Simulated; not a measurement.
# Mn4Ti2, PBE: a self-consistent calculation at fixed positions

Program: an electronic-structure code (development build), plane waves with its own PAW datasets. The cell is a known structure type with other elements put in, at an estimated volume. It was generated, and needn't be a real material.

## Input

Lengths are in Å, energies in eV and positions fractional. Keys for the starting density, mixing and convergence are left out.

```yaml
crystal:
  lattice:
    - [0.0, 3.418151, 3.418151]
    - [3.418151, 0.0, 3.418151]
    - [3.418151, 3.418151, 0.0]
  atoms:
    - { symbol: Mn, position: [0.625, 0.625, 0.625] }
    - { symbol: Mn, position: [0.125, 0.625, 0.625] }
    - { symbol: Mn, position: [0.625, 0.625, 0.125] }
    - { symbol: Mn, position: [0.625, 0.125, 0.625] }
    - { symbol: Ti, position: [0.0, 0.0, 0.0] }
    - { symbol: Ti, position: [0.25, 0.25, 0.25] }
kpoints:
  mp_grid: { grid: [5, 5, 5], shift: [0.0, 0.0, 0.0] }
magnetization:
  spin_polarized: false
scf:
  occupations: { method: fermi_dirac, width: 0.0411 }
  lower_state_search: "off"
hamiltonian:
  pseudopotentials: { kind: paw }
  xc: pbe
basis:
  ecutwfc: 420
```

## Result

- Free energy: -20596.1013 eV per cell, -3432.6835 eV per atom (its zero depends on the PAW datasets)
- Energy extrapolated to zero smearing: -20596.0665 eV per cell
- Valence electrons: 84
- k-points at the start of the run: 10
- Spin: not polarised

Electrons near each atom are the smooth valence density's integral over a sphere (radii in Å: Mn 1.40, Ti 1.40). The spheres may overlap, only waves up to 11 Å⁻¹ are summed, and the values aren't ionic charges.

| Atom | Electrons |
|---|---|
| Mn 1 | 15.04 |
| Mn 2 | 15.04 |
| Mn 3 | 15.04 |
| Mn 4 | 15.04 |
| Ti 5 | 10.94 |
| Ti 6 | 10.94 |

Long-wave Fourier components of the smooth valence density, as the integral over the cell of the density times exp(-iG·r), in electrons:

| h k l | d, Å | Re | Im |
|---|---|---|---|
| 0 0 1 | 3.947 | -8.19 | 8.19 |
| 0 1 0 | 3.947 | -8.19 | 8.19 |
| 1 0 0 | 3.947 | -8.19 | 8.19 |
| 1 1 1 | 3.947 | -8.19 | -8.19 |
| 0 1 -1 | 2.417 | 11.9 | 0.00 |
| 1 0 -1 | 2.417 | 11.9 | 0.00 |
| 1 1 2 | 2.417 | 11.9 | 0.00 |
| 1 -1 0 | 2.417 | 11.9 | 0.00 |
| 1 2 1 | 2.417 | 11.9 | 0.00 |
| 2 1 1 | 2.417 | 11.9 | 0.00 |
| 0 1 2 | 2.061 | 15.8 | 15.8 |
| 0 2 1 | 2.061 | 15.8 | 15.8 |
| 1 0 2 | 2.061 | 15.8 | 15.8 |
| 1 1 -1 | 2.061 | 15.8 | -15.8 |

This state isn't known to be the ground state. Spin polarisation was switched off, and a magnetic state may lie much lower.
